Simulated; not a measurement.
# OSn3, PBEsol: a self-consistent calculation at fixed positions

Program: an electronic-structure code (development build), plane waves with its own PAW datasets. The cell is a known structure type with other elements put in, at an estimated volume. It was generated, and needn't be a real material.

## Input

Lengths are in Å, energies in eV and positions fractional. Keys for the starting density, mixing and convergence are left out.

```yaml
crystal:
  lattice:
    - [4.298177, 0.0, 0.0]
    - [0.0, 4.298177, 0.0]
    - [0.0, 0.0, 4.298177]
  atoms:
    - { symbol: O, position: [0.0, 0.0, 0.0] }
    - { symbol: Sn, position: [0.0, 0.5, 0.5] }
    - { symbol: Sn, position: [0.5, 0.0, 0.5] }
    - { symbol: Sn, position: [0.5, 0.5, 0.0] }
kpoints:
  mp_grid: { grid: [4, 4, 4], shift: [0.0, 0.0, 0.0] }
magnetization:
  spin_polarized: false
scf:
  occupations: { method: methfessel_paxton, width: 0.1887 }
  lower_state_search: "off"
hamiltonian:
  pseudopotentials: { kind: paw }
  xc: pbesol
basis:
  ecutwfc: 420
```

## Result

- Free energy: -18407.1000 eV per cell, -4601.7750 eV per atom (its zero depends on the PAW datasets)
- Energy extrapolated to zero smearing: -18407.1004 eV per cell
- Valence electrons: 48
- k-points at the start of the run: 10
- Spin: not polarised

Electrons near each atom are the smooth valence density's integral over a sphere (radii in Å: O 0.95, Sn 1.40). The spheres may overlap, only waves up to 11 Å⁻¹ are summed, and the values aren't ionic charges.

| Atom | Electrons |
|---|---|
| O 1 | 5.33 |
| Sn 2 | 12.24 |
| Sn 3 | 12.24 |
| Sn 4 | 12.24 |

Long-wave Fourier components of the smooth valence density, as its integral over the cell times exp(-iG·r), in electrons:

| h k l | d, Å | Re | Im |
|---|---|---|---|
| 0 0 1 | 4.298 | -5.16 | 0.00 |
| 0 1 0 | 4.298 | -5.16 | 0.00 |
| 1 0 0 | 4.298 | -5.16 | 0.00 |
| 0 1 1 | 3.039 | -3.64 | 0.00 |
| 0 1 -1 | 3.039 | -3.64 | 0.00 |
| 1 0 1 | 3.039 | -3.64 | 0.00 |
| 1 0 -1 | 3.039 | -3.64 | 0.00 |
| 1 1 0 | 3.039 | -3.64 | 0.00 |
| 1 -1 0 | 3.039 | -3.64 | 0.00 |
| 1 1 1 | 2.482 | 24.1 | 0.00 |
| 1 1 -1 | 2.482 | 24.1 | 0.00 |
| 1 -1 1 | 2.482 | 24.1 | 0.00 |
| 1 -1 -1 | 2.482 | 24.1 | 0.00 |
| 0 0 2 | 2.149 | 20.3 | 0.00 |

This state isn't known to be the ground state.
